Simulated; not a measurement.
# GeOs2Se4Cd, LDA with spin-orbit coupling: a self-consistent calculation at fixed positions

Program: an electronic-structure code (development build), plane waves with its own PAW datasets. The cell is a known structure type with other elements put in, at an estimated volume. It was generated, and needn't be a real material.

## Input

Lengths are in Å, energies in eV and positions fractional. Keys for the starting density, mixing and convergence are left out.

```yaml
crystal:
  lattice:
    - [0.0, 5.826203, 0.0]
    - [5.826203, 0.0, 0.0]
    - [2.913101, 2.913101, -5.601646]
  atoms:
    - { symbol: Ge, position: [0.5, 0.5, 0.0] }
    - { symbol: Os, position: [0.25, 0.75, 0.5], spin: 2, spin_axis: [0.41894, 0.41894, -0.80559] }
    - { symbol: Os, position: [0.75, 0.25, 0.5], spin: 2, spin_axis: [0.41894, 0.41894, -0.80559] }
    - { symbol: Se, position: [0.4042, 0.4042, 0.7326] }
    - { symbol: Se, position: [0.5958, 0.1368, 0.2674] }
    - { symbol: Se, position: [0.8632, 0.8632, 0.7326] }
    - { symbol: Se, position: [0.1368, 0.5958, 0.2674] }
    - { symbol: Cd, position: [0.0, 0.0, 0.0] }
kpoints:
  mp_grid: { grid: [4, 4, 3], shift: [0.0, 0.0, 0.5] }
magnetization:
  noncollinear: true
  spin_orbit: true
scf:
  occupations: { method: fermi_dirac, width: 0.0762 }
hamiltonian:
  pseudopotentials: { kind: paw_fr }
  xc: lda
basis:
  ecutwfc: 420
```

## Result

- Free energy: -56159.6920 eV per cell, -7019.9615 eV per atom (its zero depends on the PAW datasets)
- Energy extrapolated to zero smearing: -56159.6449 eV per cell
- Valence electrons: 130
- k-points at the start of the run: 26
- Spin: spinor wavefunctions, with every site's spin moment under 0.01 μB

Electrons near each atom are the smooth valence density's integral over a sphere (radii in Å: Ge 1.40, Os 1.40, Se 1.40, Cd 1.40). The spheres may overlap, only waves up to 11 Å⁻¹ are summed, and the values aren't ionic charges.

| Atom | Electrons |
|---|---|
| Ge 1 | 13.10 |
| Os 2 | 14.84 |
| Os 3 | 14.84 |
| Se 4 | 15.24 |
| Se 5 | 15.24 |
| Se 6 | 15.24 |
| Se 7 | 15.24 |
| Cd 8 | 18.73 |

Long-wave Fourier components of the smooth valence density, as its integral over the cell times exp(-iG·r), in electrons:

| h k l | d, Å | Re | Im |
|---|---|---|---|
| 0 0 1 | 5.602 | -3.26 | 0.00 |
| 0 1 0 | 5.169 | 0.45 | 0.00 |
| 1 0 0 | 5.169 | 0.45 | 0.00 |
| 0 1 1 | 5.169 | 0.45 | 0.00 |
| 1 0 1 | 5.169 | 0.45 | 0.00 |
| 1 -1 0 | 4.120 | 4.48 | 0.00 |
| 1 1 1 | 4.120 | 4.47 | 0.00 |
| 1 1 0 | 3.319 | 44.3 | 45.0 |
| 1 -1 1 | 3.319 | 44.3 | 45.0 |
| 1 -1 -1 | 3.319 | 44.3 | -45.0 |
| 1 1 2 | 3.319 | 44.3 | -45.0 |
| 0 1 -1 | 3.144 | 8.67 | 0.00 |
| 1 0 -1 | 3.144 | 8.67 | 0.00 |
| 0 1 2 | 3.144 | 8.67 | 0.00 |

This state isn't known to be the ground state.
